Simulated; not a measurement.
# HgLaCa2H2Br2, r2SCAN: a self-consistent calculation at fixed positions

Program: an electronic-structure code (development build), plane waves with its own PAW datasets. The cell is a stack of two films. It was generated, and needn't be a real material.

## Input

Lengths are in Å, energies in eV and positions fractional. Keys for the starting density, mixing and convergence are left out.

```yaml
crystal:
  lattice:
    - [3.724678, -0.018168, -0.056001]
    - [0.018168, -3.818087, 0.052978]
    - [-0.175801, -0.16631, 12.285609]
  atoms:
    - { symbol: Hg, position: [0.296678, 0.366697, 0.237568] }
    - { symbol: La, position: [0.781415, 0.873551, 0.080263] }
    - { symbol: Ca, position: [0.85859, 0.152481, 0.458029] }
    - { symbol: Ca, position: [0.351222, 0.656123, 0.935836] }
    - { symbol: H, position: [0.349828, 0.161875, 0.368234] }
    - { symbol: H, position: [0.847333, 0.669627, 0.368877] }
    - { symbol: Br, position: [0.851778, 0.16188, 0.80788] }
    - { symbol: Br, position: [0.362374, 0.668217, 0.582912] }
kpoints:
  mp_grid: { grid: [5, 5, 2], shift: [0.0, 0.5, 0.5] }
magnetization:
  spin_polarized: false
scf:
  occupations: { method: gaussian, width: 0.0578 }
  lower_state_search: "off"
hamiltonian:
  pseudopotentials: { kind: paw }
  xc: r2scan
basis:
  ecutwfc: 500
```

## Result

- Free energy: -29358.0319 eV per cell, -3669.7540 eV per atom (its zero depends on the PAW datasets)
- Energy extrapolated to zero smearing: -29358.0284 eV per cell
- Valence electrons: 67
- k-points at the start of the run: 25
- Spin: not polarised

Electrons near each atom are the smooth valence density's integral over a sphere (radii in Å: Hg 1.40, La 1.40, Ca 1.40, H 0.66, Br 1.40). The spheres may overlap, only waves up to 11 Å⁻¹ are summed, and the values aren't ionic charges.

| Atom | Electrons |
|---|---|
| Hg 1 | 18.68 |
| La 2 | 8.44 |
| Ca 3 | 8.46 |
| Ca 4 | 8.73 |
| H 5 | 0.72 |
| H 6 | 0.63 |
| Br 7 | 6.08 |
| Br 8 | 6.14 |

Long-wave Fourier components of the smooth valence density, as its integral over the cell times exp(-iG·r), in electrons:

| h k l | d, Å | Re | Im |
|---|---|---|---|
| 0 0 1 | 12.278 | 5.25 | -14.9 |
| 0 0 2 | 6.139 | -1.46 | 1.07 |
| 0 0 3 | 4.093 | -8.01 | 11.4 |
| 0 1 0 | 3.817 | -5.75 | -6.66 |
| 1 0 0 | 3.723 | -3.24 | -8.74 |
| 0 1 1 | 3.674 | -12.9 | 14.7 |
| 0 1 -1 | 3.617 | 8.83 | 1.84 |
| 1 0 -1 | 3.593 | 5.32 | -4.53 |
| 1 0 1 | 3.534 | -13.1 | -0.69 |
| 0 1 2 | 3.282 | 13.5 | 15.2 |
| 1 0 -2 | 3.226 | 3.65 | 9.90 |
| 0 1 -2 | 3.202 | 4.72 | 13.4 |
| 1 0 2 | 3.143 | 1.24 | 14.4 |
| 0 0 4 | 3.070 | 10.2 | 5.00 |

This state isn't known to be the ground state.
